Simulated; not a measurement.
# CrO3Ca, r2SCAN: a self-consistent calculation at fixed positions

Program: an electronic-structure code (development build), plane waves with its own PAW datasets. The cell is a known structure type with other elements put in, at an estimated volume. It was generated, and needn't be a real material.

## Input

Lengths are in Å, energies in eV and positions fractional. Keys for the starting density, mixing and convergence are left out.

```yaml
crystal:
  lattice:
    - [3.88110606, 0.0, 0.0]
    - [0.0, 3.88110606, 0.0]
    - [0.0, 0.0, 3.88110606]
  atoms:
    - { symbol: Cr, position: [0.0, 0.0, 0.0], spin: 3.0 }
    - { symbol: O, position: [0.5, 0.0, 0.0] }
    - { symbol: O, position: [0.0, 0.5, 0.0] }
    - { symbol: O, position: [0.0, 0.0, 0.5] }
    - { symbol: Ca, position: [0.5, 0.5, 0.5] }
kpoints:
  mp_grid: { grid: [5, 5, 5], shift: [0.5, 0.5, 0.5] }
magnetization:
  spin_polarized: true
scf:
  occupations: { method: gaussian, width: 0.0774 }
hamiltonian:
  pseudopotentials: { kind: paw }
  xc: r2scan
basis:
  ecutwfc: 500
```

## Result

- Free energy: -6915.1621 eV per cell, -1383.0324 eV per atom (its zero depends on the PAW datasets)
- Energy extrapolated to zero smearing: -6915.1588 eV per cell
- Valence electrons: 42
- k-points at the start of the run: 10
- Spin: collinear
- Total spin moment of the cell: about 2.0 μB

Electrons near each atom are the smooth valence density's integral over a sphere (radii in Å: Cr 1.40, O 0.95, Ca 1.40). The spheres may overlap, only waves up to 11 Å⁻¹ are summed, and the values aren't ionic charges. The spin moments are the program's own, from other spheres that don't overlap.

| Atom | Electrons | Spin moment, μB |
|---|---|---|
| Cr 1 | 14.31 | 1.76 |
| O 2 | 5.71 | -0.03 |
| O 3 | 5.71 | -0.03 |
| O 4 | 5.71 | -0.03 |
| Ca 5 | 8.30 | 0.00 |

Long-wave Fourier components of the smooth valence density, as the integral over the cell of the density times exp(-iG·r), in electrons:

| h k l | d, Å | Re | Im |
|---|---|---|---|
| 0 0 1 | 3.881 | 8.98 | 0.00 |
| 0 1 0 | 3.881 | 8.98 | 0.00 |
| 1 0 0 | 3.881 | 8.98 | 0.00 |
| 0 1 1 | 2.744 | 9.52 | 0.00 |
| 0 1 -1 | 2.744 | 9.52 | 0.00 |
| 1 0 1 | 2.744 | 9.52 | 0.00 |
| 1 0 -1 | 2.744 | 9.52 | 0.00 |
| 1 1 0 | 2.744 | 9.52 | 0.00 |
| 1 -1 0 | 2.744 | 9.52 | 0.00 |
| 1 1 1 | 2.241 | -7.34 | 0.00 |
| 1 1 -1 | 2.241 | -7.34 | 0.00 |
| 1 -1 1 | 2.241 | -7.34 | 0.00 |
| 1 -1 -1 | 2.241 | -7.34 | 0.00 |
| 0 0 2 | 1.941 | 18.4 | 0.00 |

This state isn't known to be the ground state.
